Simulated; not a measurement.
# Cu4Yb4Ge4, r2SCAN: a self-consistent calculation at fixed positions

Program: an electronic-structure code (development build), plane waves with its own PAW datasets. The cell is a slab in vacuum. It was generated, and needn't be a real material.

## Input

Lengths are in Å, energies in eV and positions fractional. Keys for the starting density, mixing and convergence are left out.

```yaml
crystal:
  lattice:
    - [6.988541, 0.0, 0.0]
    - [-0.000782, -4.27282, 0.0]
    - [0.0, 0.0, 17.183475]
  atoms:
    - { symbol: Cu, position: [0.688289, 0.542083, 0.116027] }
    - { symbol: Cu, position: [0.732097, 0.101894, 0.306222] }
    - { symbol: Cu, position: [0.206959, 0.114052, 0.163932] }
    - { symbol: Cu, position: [0.218104, 0.629035, 0.395424] }
    - { symbol: Yb, position: [0.98483, 0.044143, 0.034265] }
    - { symbol: Yb, position: [0.029822, 0.608129, 0.255466] }
    - { symbol: Yb, position: [0.50408, 0.079197, 0.035212] }
    - { symbol: Yb, position: [0.521558, 0.558339, 0.239503] }
    - { symbol: Ge, position: [0.301772, 0.559199, 0.088631] }
    - { symbol: Ge, position: [0.282102, 0.061742, 0.316833] }
    - { symbol: Ge, position: [0.801293, 0.037155, 0.174747] }
    - { symbol: Ge, position: [0.805955, 0.6164, 0.38653] }
kpoints:
  mp_grid: { grid: [3, 4, 1], shift: [0.5, 0.5, 0.0] }
magnetization:
  spin_polarized: false
scf:
  occupations: { method: fermi_dirac }
  lower_state_search: standard
hamiltonian:
  pseudopotentials: { kind: paw }
  xc: r2scan
basis:
  ecutwfc: 500
```

## Result

- Free energy: -98959.2344 eV per cell, -8246.6029 eV per atom (its zero depends on the PAW datasets)
- Energy extrapolated to zero smearing: -98958.9554 eV per cell
- Valence electrons: 228
- k-points at the start of the run: 6
- Spin: not polarised

Electrons near each atom are the smooth valence density's integral over a sphere (radii in Å: Cu 1.40, Yb 1.40, Ge 1.40). The spheres may overlap, only waves up to 11 Å⁻¹ are summed, and the values aren't ionic charges.

| Atom | Electrons |
|---|---|
| Cu 1 | 18.79 |
| Cu 2 | 18.64 |
| Cu 3 | 18.63 |
| Cu 4 | 18.28 |
| Yb 5 | 22.04 |
| Yb 6 | 22.13 |
| Yb 7 | 22.14 |
| Yb 8 | 22.17 |
| Ge 9 | 13.14 |
| Ge 10 | 12.98 |
| Ge 11 | 13.27 |
| Ge 12 | 12.71 |

Long-wave Fourier components of the smooth valence density, as the integral over the cell of the density times exp(-iG·r), in electrons:

| h k l | d, Å | Re | Im |
|---|---|---|---|
| 0 0 1 | 17.183 | 51.1 | -157 |
| 0 0 2 | 8.592 | -28.7 | -25.2 |
| 1 0 0 | 6.989 | 1.09 | 0.63 |
| 1 0 1 | 6.474 | -8.42 | 3.70 |
| 1 0 -1 | 6.474 | -13.3 | 6.82 |
| 0 0 3 | 5.728 | 30.9 | -24.2 |
| 1 0 2 | 5.421 | 2.39 | 5.03 |
| 1 0 -2 | 5.421 | -7.02 | -18.3 |
| 1 0 3 | 4.430 | -7.51 | 2.91 |
| 1 0 -3 | 4.430 | 10.3 | -0.37 |
| 0 0 4 | 4.296 | 2.90 | -32.4 |
| 0 1 0 | 4.273 | 3.29 | 4.96 |
| 0 1 1 | 4.146 | 38.7 | -12.6 |
| 0 1 -1 | 4.146 | 22.2 | -35.0 |

This state isn't known to be the ground state.
